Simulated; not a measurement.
# Ga4Cs, r2SCAN: a self-consistent calculation at fixed positions

Program: an electronic-structure code (development build), plane waves with its own PAW datasets. The cell is a known structure type with other elements put in, then strained and with its atoms displaced. It was generated, and needn't be a real material.

## Input

Lengths are in Å, energies in eV and positions fractional. Keys for the starting density, mixing and convergence are left out.

```yaml
crystal:
  lattice:
    - [0.045954, 4.608598, 0.011735]
    - [4.435258, 0.045954, -0.126812]
    - [2.408618, 2.311728, -6.011377]
  atoms:
    - { symbol: Ga, position: [0.385005, 0.410206, 0.197921] }
    - { symbol: Ga, position: [0.555547, 0.617218, 0.816623] }
    - { symbol: Cs, position: [0.000261, 0.945073, 0.05888] }
    - { symbol: Ga, position: [0.705253, 0.26537, 0.485074] }
    - { symbol: Ga, position: [0.252324, 0.792946, 0.436149] }
kpoints:
  mp_grid: { grid: [4, 5, 3], shift: [0.5, 0.5, 0.5] }
magnetization:
  spin_polarized: false
scf:
  occupations: { method: gaussian, width: 0.0477 }
  lower_state_search: "off"
hamiltonian:
  pseudopotentials: { kind: paw }
  xc: r2scan
basis:
  ecutwfc: 500
```

## Result

- Free energy: -20845.2715 eV per cell, -4169.0543 eV per atom (its zero depends on the PAW datasets)
- Energy extrapolated to zero smearing: -20845.2703 eV per cell
- Valence electrons: 61
- k-points at the start of the run: 30
- Spin: not polarised

Electrons near each atom are the smooth valence density's integral over a sphere (radii in Å: Ga 1.40, Cs 1.40). The spheres may overlap, only waves up to 11 Å⁻¹ are summed, and the values aren't ionic charges.

| Atom | Electrons |
|---|---|
| Ga 1 | 12.23 |
| Ga 2 | 11.94 |
| Cs 3 | 6.79 |
| Ga 4 | 11.79 |
| Ga 5 | 11.87 |

Long-wave Fourier components of the smooth valence density, as its integral over the cell times exp(-iG·r), in electrons:

| h k l | d, Å | Re | Im |
|---|---|---|---|
| 0 0 1 | 5.947 | -7.72 | -8.41 |
| 1 0 0 | 4.305 | -16.1 | -3.86 |
| 1 0 1 | 4.288 | -12.1 | -4.22 |
| 0 1 1 | 4.230 | -11.6 | 2.39 |
| 0 1 0 | 4.076 | -10.3 | 2.69 |
| 1 1 1 | 3.227 | 3.79 | -2.74 |
| 1 -1 0 | 3.161 | 3.23 | -1.86 |
| 0 1 2 | 3.041 | 2.18 | -2.93 |
| 1 0 -1 | 3.014 | 11.0 | 1.07 |
| 1 0 2 | 2.996 | 9.71 | 0.25 |
| 0 0 2 | 2.973 | 3.93 | 7.37 |
| 1 1 2 | 2.881 | 24.8 | 6.63 |
| 0 1 -1 | 2.874 | 3.11 | 3.26 |
| 1 -1 -1 | 2.844 | 27.7 | 3.88 |

This state isn't known to be the ground state.
